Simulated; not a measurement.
# Se6NiCs2, PBEsol: a self-consistent calculation at fixed positions

Program: an electronic-structure code (development build), plane waves with its own PAW datasets. The cell is a known structure type with other elements put in, then strained and with its atoms displaced. It was generated, and needn't be a real material.

## Input

Lengths are in Å, energies in eV and positions fractional. Keys for the starting density, mixing and convergence are left out.

```yaml
crystal:
  lattice:
    - [0.182542, 5.331828, 5.211317]
    - [5.00616, 0.090513, 5.303345]
    - [5.026311, 5.444007, 0.070362]
  atoms:
    - { symbol: Se, position: [0.790449, 0.207319, 0.214766] }
    - { symbol: Se, position: [0.216551, 0.787133, 0.212752] }
    - { symbol: Se, position: [0.215321, 0.785869, 0.785185] }
    - { symbol: Se, position: [0.795224, 0.214173, 0.78093] }
    - { symbol: Se, position: [0.208302, 0.203996, 0.79081] }
    - { symbol: Se, position: [0.798561, 0.787058, 0.213906] }
    - { symbol: Ni, position: [0.999992, 0.995696, 0.001907] }
    - { symbol: Cs, position: [0.25654, 0.239453, 0.257402] }
    - { symbol: Cs, position: [0.754556, 0.749764, 0.748501] }
kpoints:
  mp_grid: { grid: [3, 3, 3], shift: [0.0, 0.0, 0.0] }
magnetization:
  spin_polarized: false
scf:
  occupations: { method: gaussian, width: 0.0292 }
  lower_state_search: "off"
hamiltonian:
  pseudopotentials: { kind: paw }
  xc: pbesol
basis:
  ecutwfc: 420
```

## Result

- Free energy: -49522.1744 eV per cell, -5502.4638 eV per atom (its zero depends on the PAW datasets)
- Energy extrapolated to zero smearing: -49522.1717 eV per cell
- Valence electrons: 132
- k-points at the start of the run: 14
- Spin: not polarised

Electrons near each atom are the smooth valence density's integral over a sphere (radii in Å: Se 1.40, Ni 1.38, Cs 1.40). The spheres may overlap, only waves up to 11 Å⁻¹ are summed, and the values aren't ionic charges.

| Atom | Electrons |
|---|---|
| Se 1 | 15.01 |
| Se 2 | 14.85 |
| Se 3 | 15.00 |
| Se 4 | 14.86 |
| Se 5 | 14.94 |
| Se 6 | 14.98 |
| Ni 7 | 19.19 |
| Cs 8 | 6.71 |
| Cs 9 | 6.71 |

Long-wave Fourier components of the smooth valence density, as its integral over the cell times exp(-iG·r), in electrons:

| h k l | d, Å | Re | Im |
|---|---|---|---|
| 1 1 1 | 6.088 | 38.4 | 0.08 |
| 0 0 1 | 5.971 | 35.4 | -0.17 |
| 0 1 0 | 5.944 | 37.8 | 0.80 |
| 1 0 0 | 5.798 | 38.0 | -0.53 |
| 1 0 1 | 5.339 | 34.6 | -0.62 |
| 1 1 0 | 5.220 | 35.7 | -0.75 |
| 0 1 1 | 4.920 | 34.7 | 0.33 |
| 0 1 -1 | 3.742 | 4.23 | 1.16 |
| 2 1 1 | 3.723 | 5.69 | 1.29 |
| 1 1 2 | 3.692 | 3.62 | -0.88 |
| 1 2 1 | 3.639 | 5.19 | -0.81 |
| 1 -1 0 | 3.549 | 3.95 | -0.59 |
| 1 0 -1 | 3.524 | 4.12 | -0.77 |
| 2 1 2 | 3.231 | 11.8 | 0.20 |

This state isn't known to be the ground state.
